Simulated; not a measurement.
# O3PbTi, r2SCAN with spin-orbit coupling: a self-consistent calculation at fixed positions

Program: an electronic-structure code (development build), plane waves with its own PAW datasets. The cell is strained, with displaced atoms. It was generated, and needn't be a real material.

## Input

Lengths are in Å, energies in eV and positions fractional. Keys for the starting density, mixing and convergence are left out.

```yaml
crystal:
  lattice:
    - [4.06072229, -0.03689553, -0.04019346]
    - [-0.03689553, 4.07413041, -0.09696888]
    - [-0.04257074, -0.1027042, 4.32583079]
  atoms:
    - { symbol: O, position: [0.49523029, 0.00124922, 0.61064462] }
    - { symbol: O, position: [0.00072612, 0.50014148, 0.61318219] }
    - { symbol: O, position: [0.50265978, 0.49795003, 0.12919263] }
    - { symbol: Pb, position: [0.00663858, 0.00047941, 0.00181895] }
    - { symbol: Ti, position: [0.50269892, 0.5056407, 0.52827699] }
kpoints:
  mp_grid: { grid: [5, 5, 4], shift: [0.0, 0.0, 0.0] }
magnetization:
  noncollinear: true
  spin_orbit: true
scf:
  occupations: { method: fermi_dirac, width: 0.0136 }
hamiltonian:
  pseudopotentials: { kind: paw_fr }
  xc: r2scan
basis:
  ecutwfc: 500
```

## Result

- Free energy: -16100.8717 eV per cell, -3220.1743 eV per atom (its zero depends on the PAW datasets)
- Energy extrapolated to zero smearing: -16100.8717 eV per cell
- Valence electrons: 44
- k-points at the start of the run: 51
- Spin: spinor wavefunctions, with every site's spin moment under 0.01 μB

Electrons near each atom are the smooth valence density's integral over a sphere (radii in Å: O 0.95, Pb 1.40, Ti 1.40). The spheres may overlap, only waves up to 11 Å⁻¹ are summed, and the values aren't ionic charges.

| Atom | Electrons |
|---|---|
| O 1 | 5.65 |
| O 2 | 5.66 |
| O 3 | 5.71 |
| Pb 4 | 11.74 |
| Ti 5 | 11.68 |

Long-wave Fourier components of the smooth valence density, as the integral over the cell of the density times exp(-iG·r), in electrons:

| h k l | d, Å | Re | Im |
|---|---|---|---|
| 0 0 1 | 4.322 | -3.41 | 4.44 |
| 0 1 0 | 4.070 | -4.32 | 0.17 |
| 1 0 0 | 4.060 | -4.33 | -0.34 |
| 0 1 -1 | 3.036 | 11.5 | -2.21 |
| 1 0 -1 | 2.989 | 11.2 | -2.25 |
| 1 0 1 | 2.929 | 11.3 | 1.72 |
| 1 -1 0 | 2.902 | 9.66 | -0.42 |
| 0 1 1 | 2.895 | 10.9 | 1.55 |
| 1 1 0 | 2.848 | 9.48 | -0.77 |
| 1 1 -1 | 2.432 | 8.35 | 6.91 |
| 1 -1 1 | 2.431 | 8.40 | -7.12 |
| 1 -1 -1 | 2.388 | 8.24 | 6.38 |
| 1 1 1 | 2.327 | 8.01 | -6.41 |
| 0 0 2 | 2.161 | 10.7 | -11.9 |

This state isn't known to be the ground state.
